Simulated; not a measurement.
# Cu4Pb2Au6, LDA: a self-consistent calculation at fixed positions

Program: an electronic-structure code (development build), plane waves with its own PAW datasets. The cell is a known structure type with other elements put in, then strained and with its atoms displaced. It was generated, and needn't be a real material.

## Input

Lengths are in Å, energies in eV and positions fractional. Keys for the starting density, mixing and convergence are left out.

```yaml
crystal:
  lattice:
    - [6.562298, -0.120068, -0.131521]
    - [3.386336, -5.772596, -0.006778]
    - [2.208336, 0.025722, -6.24906]
  atoms:
    - { symbol: Cu, position: [0.892002, 0.22217, 0.491437] }
    - { symbol: Cu, position: [0.078006, 0.858092, 0.000907] }
    - { symbol: Cu, position: [0.266362, 0.50287, 0.513032] }
    - { symbol: Cu, position: [0.763303, 0.510451, 0.98634] }
    - { symbol: Pb, position: [0.617676, 0.82322, 0.485185] }
    - { symbol: Pb, position: [0.457742, 0.162395, 0.946676] }
    - { symbol: Au, position: [0.318102, 0.165128, 0.361566] }
    - { symbol: Au, position: [0.454044, 0.850299, 0.872836] }
    - { symbol: Au, position: [0.639314, 0.508766, 0.362013] }
    - { symbol: Au, position: [0.139984, 0.485676, 0.877722] }
    - { symbol: Au, position: [0.963353, 0.859151, 0.367931] }
    - { symbol: Au, position: [0.840236, 0.134223, 0.865502] }
kpoints:
  mp_grid: { grid: [4, 3, 3], shift: [0.0, 0.0, 0.5] }
magnetization:
  spin_polarized: false
scf:
  occupations: { method: fermi_dirac }
  lower_state_search: "off"
hamiltonian:
  pseudopotentials: { kind: paw }
  xc: lda
basis:
  ecutwfc: 420
```

## Result

- Free energy: -126599.4976 eV per cell, -10549.9581 eV per atom (its zero depends on the PAW datasets)
- Energy extrapolated to zero smearing: -126599.4358 eV per cell
- Valence electrons: 218
- k-points at the start of the run: 19
- Spin: not polarised

Electrons near each atom are the smooth valence density's integral over a sphere (radii in Å: Cu 1.40, Pb 1.40, Au 1.40). The spheres may overlap, only waves up to 11 Å⁻¹ are summed, and the values aren't ionic charges.

| Atom | Electrons |
|---|---|
| Cu 1 | 19.34 |
| Cu 2 | 19.74 |
| Cu 3 | 18.99 |
| Cu 4 | 19.08 |
| Pb 5 | 12.99 |
| Pb 6 | 13.13 |
| Au 7 | 18.14 |
| Au 8 | 18.46 |
| Au 9 | 18.49 |
| Au 10 | 18.40 |
| Au 11 | 18.25 |
| Au 12 | 18.52 |

Long-wave Fourier components of the smooth valence density, as its integral over the cell times exp(-iG·r), in electrons:

| h k l | d, Å | Re | Im |
|---|---|---|---|
| 0 0 1 | 6.202 | 1.30 | 2.92 |
| 0 1 0 | 5.709 | -3.28 | -2.67 |
| 1 1 0 | 5.504 | 9.77 | -2.24 |
| 1 0 0 | 5.315 | 11.6 | 5.29 |
| 1 1 1 | 4.932 | -3.89 | -8.55 |
| 1 0 1 | 4.864 | 10.4 | 1.63 |
| 0 1 -1 | 4.247 | 5.77 | 12.7 |
| 0 1 1 | 4.156 | 11.0 | 13.3 |
| 1 1 -1 | 3.606 | 1.13 | -4.18 |
| 1 0 -1 | 3.524 | 1.31 | 2.09 |
| 1 2 0 | 3.297 | 5.20 | 6.86 |
| 2 1 1 | 3.243 | 0.11 | 0.86 |
| 1 -1 0 | 3.176 | 1.66 | 1.28 |
| 1 0 2 | 3.145 | 9.42 | 1.99 |

This state isn't known to be the ground state.
